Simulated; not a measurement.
# KSb, a composed functional: a self-consistent calculation at fixed positions

Program: an electronic-structure code (development build), plane waves with its own PAW datasets. The cell is a known structure type with other elements put in, at an estimated volume. It was generated, and needn't be a real material.

## Input

Lengths are in Å, energies in eV and positions fractional. Keys for the starting density, mixing and convergence are left out.

```yaml
crystal:
  lattice:
    - [0.0, 3.327009, 3.327009]
    - [3.327009, 0.0, 3.327009]
    - [3.327009, 3.327009, 0.0]
  atoms:
    - { symbol: K, position: [0.0, 0.0, 0.0] }
    - { symbol: Sb, position: [0.5, 0.5, 0.5] }
kpoints:
  mp_grid: { grid: [3, 3, 3], shift: [0, 0, 0] }
magnetization:
  spin_polarized: false
scf:
  occupations: { method: fermi_dirac }
hamiltonian:
  pseudopotentials: { kind: paw }
  xc:
    exchange: pbe
    correlation: pbe
    exx: { coeff: 0.14, omega: 0.292 }
basis:
  ecutwfc: 420
```

## Result

The hybrid ran on the mesh above. Its free energy and density were then corrected to a 5×5×5 mesh, by adding the change that a PBE run showed between the two meshes.

- Free energy: -8024.1676 eV per cell, -4012.0838 eV per atom (its zero depends on the PAW datasets)
- Valence electrons: 24
- k-points at the start of the run: 4
- Spin: not polarised

Electrons near each atom are the smooth valence density's integral over a sphere (radii in Å: K 1.40, Sb 1.40). The spheres may overlap, only waves up to 11 Å⁻¹ are summed, and the values aren't ionic charges.

| Atom | Electrons |
|---|---|
| K 1 | 7.91 |
| Sb 2 | 12.97 |

Long-wave Fourier components of the smooth valence density, as its integral over the cell times exp(-iG·r), in electrons:

| h k l | d, Å | Re | Im |
|---|---|---|---|
| 0 0 1 | 3.842 | -4.49 | 0.00 |
| 0 1 0 | 3.842 | -4.49 | 0.00 |
| 1 0 0 | 3.842 | -4.49 | 0.00 |
| 1 1 1 | 3.842 | -4.49 | 0.00 |
| 0 1 1 | 3.327 | 15.0 | 0.00 |
| 1 0 1 | 3.327 | 15.0 | 0.00 |
| 1 1 0 | 3.327 | 15.0 | 0.00 |
| 0 1 -1 | 2.353 | 10.9 | 0.00 |
| 1 0 -1 | 2.353 | 10.9 | 0.00 |
| 1 1 2 | 2.353 | 10.9 | 0.00 |
| 1 2 1 | 2.353 | 10.9 | 0.00 |
| 1 -1 0 | 2.353 | 10.9 | 0.00 |
| 2 1 1 | 2.353 | 10.9 | 0.00 |
| 0 1 2 | 2.006 | -2.89 | 0.00 |

This state isn't known to be the ground state.
